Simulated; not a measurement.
# Sc4Cr4O12, PBE +U: a self-consistent calculation at fixed positions

Program: an electronic-structure code (development build), plane waves with its own PAW datasets. The cell is a known structure type with other elements put in, at an estimated volume. It was generated, and needn't be a real material.

## Input

Lengths are in Å, energies in eV and positions fractional. Keys for the starting density, mixing and convergence are left out.

```yaml
crystal:
  lattice:
    - [2.64724997, 1.52839425, 4.73276443]
    - [-2.64724997, 4.58517158, 0.0]
    - [2.64724997, 7.64194892, -4.73276443]
  atoms:
    - { symbol: Sc, position: [0.421, 0.2105, 0.7895] }
    - { symbol: Sc, position: [0.921, 0.2105, 0.2895] }
    - { symbol: Sc, position: [0.421, 0.7105, 0.2895] }
    - { symbol: Sc, position: [0.921, 0.7105, 0.7895] }
    - { symbol: Cr, position: [0.0, 0.0, 0.0] }
    - { symbol: Cr, position: [0.5, 0.0, 0.5] }
    - { symbol: Cr, position: [0.0, 0.5, 0.5] }
    - { symbol: Cr, position: [0.5, 0.5, 0.0] }
    - { symbol: O, position: [0.217, 0.3997, 0.9035] }
    - { symbol: O, position: [0.717, 0.3997, 0.4035] }
    - { symbol: O, position: [0.0534, 0.1205, 0.7399] }
    - { symbol: O, position: [0.5534, 0.1205, 0.2399] }
    - { symbol: O, position: [0.3566, 0.7933, 0.0431] }
    - { symbol: O, position: [0.8566, 0.7933, 0.5431] }
    - { symbol: O, position: [0.0534, 0.8997, 0.2399] }
    - { symbol: O, position: [0.5534, 0.8997, 0.7399] }
    - { symbol: O, position: [0.3566, 0.6205, 0.5431] }
    - { symbol: O, position: [0.8566, 0.6205, 0.0431] }
    - { symbol: O, position: [0.217, 0.2933, 0.4035] }
    - { symbol: O, position: [0.717, 0.2933, 0.9035] }
kpoints:
  mp_grid: { grid: [3, 4, 3], shift: [0.0, 0.0, 0.0] }
magnetization:
  spin_polarized: true
scf:
  occupations: { method: fermi_dirac }
hamiltonian:
  pseudopotentials: { kind: paw }
  xc: pbe
  hubbard:
    projectors: all-electron-ortho-atomic
    sites: [{ species: Cr, l: d, u_eff: 1.2 }]
basis:
  ecutwfc: 420
```

## Result

- Free energy: -28884.5210 eV per cell, -1444.2260 eV per atom (its zero depends on the PAW datasets)
- Energy extrapolated to zero smearing: -28884.5208 eV per cell
- Valence electrons: 172
- k-points at the start of the run: 19
- Spin: collinear
- Total spin moment of the cell: about 12.0 μB

Electrons near each atom are the smooth valence density's integral over a sphere (radii in Å: Sc 1.40, Cr 1.40, O 0.95). The spheres may overlap, only waves up to 11 Å⁻¹ are summed, and the values aren't ionic charges. The spin moments are the program's own, from other spheres that don't overlap.

| Atom | Electrons | Spin moment, μB |
|---|---|---|
| Sc 1 | 9.91 | 0.02 |
| Sc 2 | 9.91 | 0.02 |
| Sc 3 | 9.91 | 0.02 |
| Sc 4 | 9.91 | 0.02 |
| Cr 5 | 13.54 | 2.45 |
| Cr 6 | 13.54 | 2.45 |
| Cr 7 | 13.54 | 2.45 |
| Cr 8 | 13.54 | 2.45 |
| O 9 | 5.71 | -0.01 |
| O 10 | 5.71 | -0.01 |
| O 11 | 5.71 | -0.01 |
| O 12 | 5.71 | -0.01 |
| O 13 | 5.71 | -0.01 |
| O 14 | 5.71 | -0.01 |
| O 15 | 5.71 | -0.01 |
| O 16 | 5.71 | -0.01 |
| O 17 | 5.71 | -0.01 |
| O 18 | 5.71 | -0.01 |
| O 19 | 5.71 | -0.01 |
| O 20 | 5.71 | -0.01 |

Long-wave Fourier components of the smooth valence density, as its integral over the cell times exp(-iG·r), in electrons:

| h k l | d, Å | Re | Im |
|---|---|---|---|
| 1 -1 -1 | 3.852 | 20.4 | -20.3 |
| 1 1 1 | 3.852 | 20.4 | -20.3 |
| 0 0 2 | 3.852 | 20.4 | 20.3 |
| 2 0 0 | 2.807 | 42.1 | 19.1 |
| 1 -1 -3 | 2.807 | 42.1 | 19.1 |
| 1 1 -1 | 2.807 | 42.1 | 19.1 |
| 0 2 2 | 2.647 | 32.9 | 0.00 |
| 1 1 3 | 2.647 | 32.9 | 0.00 |
| 1 -1 1 | 2.647 | 32.9 | 0.00 |
| 2 0 -2 | 2.366 | -1.50 | 11.9 |
| 2 -1 0 | 2.310 | 33.3 | -14.0 |
| 2 1 2 | 2.310 | -33.3 | 14.0 |
| 1 -2 -3 | 2.310 | -33.3 | 14.0 |
| 1 2 1 | 2.310 | 33.3 | -14.0 |

This state isn't known to be the ground state.
